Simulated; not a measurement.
# Ba3Rh3O9, PBE +U: a self-consistent calculation at fixed positions

Program: an electronic-structure code (development build), plane waves with its own PAW datasets. The cell is a known structure type with other elements put in, at an estimated volume. It was generated, and needn't be a real material.

## Input

Lengths are in Å, energies in eV and positions fractional. Keys for the starting density, mixing and convergence are left out.

```yaml
crystal:
  lattice:
    - [2.89128915, 5.00785741, 0.0]
    - [-2.89128915, 5.00785741, 0.0]
    - [0.0, -3.33857127, 7.24103301]
  atoms:
    - { symbol: Ba, position: [0.0, 0.0, 0.0], spin: 0.0 }
    - { symbol: Rh, position: [0.5, 0.5, 0.5], spin: 1.0 }
    - { symbol: Ba, position: [0.218, 0.218, 0.654], spin: 0.0 }
    - { symbol: Ba, position: [0.782, 0.782, 0.346], spin: 0.0 }
    - { symbol: O, position: [0.5, 0.5, 0.0], spin: 0.0 }
    - { symbol: O, position: [0.0, 0.5, 0.0], spin: 0.0 }
    - { symbol: O, position: [0.5, 0.0, 0.0], spin: 0.0 }
    - { symbol: Rh, position: [0.367, 0.367, 0.101], spin: -1.0 }
    - { symbol: Rh, position: [0.633, 0.633, 0.899], spin: -1.0 }
    - { symbol: O, position: [0.7335, 0.1995, 0.6665], spin: 0.0 }
    - { symbol: O, position: [0.7335, 0.7335, 0.6665], spin: 0.0 }
    - { symbol: O, position: [0.1995, 0.7335, 0.6665], spin: 0.0 }
    - { symbol: O, position: [0.2665, 0.8005, 0.3335], spin: 0.0 }
    - { symbol: O, position: [0.8005, 0.2665, 0.3335], spin: 0.0 }
    - { symbol: O, position: [0.2665, 0.2665, 0.3335], spin: 0.0 }
kpoints:
  mp_grid: { grid: [4, 4, 3], shift: [0.0, 0.0, 0.0] }
magnetization:
  spin_polarized: true
scf:
  occupations: { method: gaussian, width: 0.1438 }
hamiltonian:
  pseudopotentials: { kind: paw }
  xc: pbe
  hubbard:
    projectors: all-electron-ortho-atomic
    sites: [{ species: Rh, l: d, u_eff: 2.63 }]
basis:
  ecutwfc: 420
```

## Result

- Free energy: -42154.5423 eV per cell, -2810.3028 eV per atom (its zero depends on the PAW datasets)
- Energy extrapolated to zero smearing: -42154.5090 eV per cell
- Valence electrons: 135
- k-points at the start of the run: 17
- Spin: collinear
- Total spin moment of the cell: about -2.9 μB

Electrons near each atom are the smooth valence density's integral over a sphere (radii in Å: Ba 1.40, Rh 1.40, O 0.95). The spheres may overlap, only waves up to 11 Å⁻¹ are summed, and the values aren't ionic charges. The spin moments are the program's own, from other spheres that don't overlap.

| Atom | Electrons | Spin moment, μB |
|---|---|---|
| Ba 1 | 7.38 | 0.00 |
| Rh 2 | 16.21 | -0.28 |
| Ba 3 | 7.38 | 0.00 |
| Ba 4 | 7.38 | 0.00 |
| O 5 | 5.83 | -0.20 |
| O 6 | 5.83 | -0.20 |
| O 7 | 5.83 | -0.20 |
| Rh 8 | 17.07 | -0.43 |
| Rh 9 | 17.07 | -0.43 |
| O 10 | 5.49 | -0.12 |
| O 11 | 5.49 | -0.12 |
| O 12 | 5.49 | -0.12 |
| O 13 | 5.49 | -0.12 |
| O 14 | 5.49 | -0.12 |
| O 15 | 5.49 | -0.12 |

Long-wave Fourier components of the smooth valence density, as its integral over the cell times exp(-iG·r), in electrons:

| h k l | d, Å | Re | Im |
|---|---|---|---|
| 0 0 1 | 7.241 | 8.00 | 0.00 |
| 1 0 0 | 4.880 | -27.8 | 0.00 |
| 0 1 0 | 4.880 | -27.8 | 0.00 |
| 1 1 -1 | 4.880 | -27.8 | 0.00 |
| 1 0 -1 | 4.548 | 9.54 | 0.00 |
| 0 1 -1 | 4.548 | 9.54 | 0.00 |
| 1 1 0 | 4.548 | 9.54 | 0.00 |
| 1 0 1 | 3.682 | -14.7 | 0.00 |
| 0 1 1 | 3.682 | -14.7 | 0.00 |
| 1 1 -2 | 3.682 | -14.7 | 0.00 |
| 0 0 2 | 3.620 | 20.2 | 0.00 |
| 1 0 -2 | 3.282 | -2.75 | 0.00 |
| 1 1 1 | 3.282 | -2.75 | 0.00 |
| 0 1 -2 | 3.282 | -2.75 | 0.00 |

This state isn't known to be the ground state.
